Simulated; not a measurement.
# Ag4Na4O4, PBE with spin-orbit coupling: a self-consistent calculation at fixed positions

Program: an electronic-structure code (development build), plane waves with its own PAW datasets. The cell matches entry 1509474 of the Crystallography Open Database, at 0.974 times its volume per atom.

## Input

Lengths are in Å, energies in eV and positions fractional. Keys for the starting density, mixing and convergence are left out.

```yaml
crystal:
  lattice:
    - [0.0, 0.0, 4.576287]
    - [4.718026, -4.718026, 2.288144]
    - [4.718026, 4.718026, -2.288144]
  atoms:
    - { symbol: Ag, position: [0.1558, 0.0, 0.3116] }
    - { symbol: Ag, position: [0.1558, 0.6884, 0.0] }
    - { symbol: Ag, position: [0.8442, 0.0, 0.6884] }
    - { symbol: Ag, position: [0.8442, 0.3116, 0.0] }
    - { symbol: Na, position: [0.5, 0.6595, 0.6595] }
    - { symbol: Na, position: [0.1595, 0.3405, 0.6595] }
    - { symbol: Na, position: [0.5, 0.3405, 0.3405] }
    - { symbol: Na, position: [0.8405, 0.6595, 0.3405] }
    - { symbol: O, position: [0.0, 0.3068, 0.3068] }
    - { symbol: O, position: [0.3068, 0.6932, 0.3068] }
    - { symbol: O, position: [0.0, 0.6932, 0.6932] }
    - { symbol: O, position: [0.6932, 0.3068, 0.6932] }
kpoints:
  mp_grid: { grid: [5, 3, 3], shift: [0.0, 0.0, 0.0] }
magnetization:
  noncollinear: true
  spin_orbit: true
scf:
  occupations: { method: fermi_dirac }
hamiltonian:
  pseudopotentials: { kind: paw_fr }
  xc: pbe
basis:
  ecutwfc: 420
```

## Result

- Free energy: -38586.9070 eV per cell, -3215.5756 eV per atom (its zero depends on the PAW datasets)
- Energy extrapolated to zero smearing: -38586.9069 eV per cell
- Valence electrons: 136
- k-points at the start of the run: 16
- Spin: spinor wavefunctions, with every site's spin moment under 0.01 μB

Electrons near each atom are the smooth valence density's integral over a sphere (radii in Å: Ag 1.40, Na 1.40, O 0.95). The spheres may overlap, only waves up to 11 Å⁻¹ are summed, and the values aren't ionic charges.

| Atom | Electrons |
|---|---|
| Ag 1 | 18.21 |
| Ag 2 | 18.21 |
| Ag 3 | 18.21 |
| Ag 4 | 18.21 |
| Na 5 | 8.45 |
| Na 6 | 8.45 |
| Na 7 | 8.45 |
| Na 8 | 8.45 |
| O 9 | 5.64 |
| O 10 | 5.64 |
| O 11 | 5.64 |
| O 12 | 5.64 |

Long-wave Fourier components of the smooth valence density, as the integral over the cell of the density times exp(-iG·r), in electrons:

| h k l | d, Å | Re | Im |
|---|---|---|---|
| 0 0 1 | 6.672 | -4.34 | 0.00 |
| 0 1 0 | 6.672 | -4.34 | 0.00 |
| 0 1 -1 | 4.718 | -12.3 | 0.00 |
| 0 1 1 | 4.718 | -12.3 | 0.00 |
| 1 0 0 | 4.118 | 33.6 | 0.00 |
| 1 0 -1 | 4.118 | 33.6 | 0.00 |
| 1 1 0 | 4.118 | 33.6 | 0.00 |
| 1 1 -1 | 4.118 | 33.6 | 0.00 |
| 0 0 2 | 3.336 | -18.3 | 0.00 |
| 0 2 0 | 3.336 | -18.3 | 0.00 |
| 1 0 1 | 3.102 | -8.04 | 0.00 |
| 1 0 -2 | 3.102 | -8.04 | 0.00 |
| 1 1 1 | 3.102 | -8.04 | 0.00 |
| 1 1 -2 | 3.102 | -8.04 | 0.00 |

This state isn't known to be the ground state.
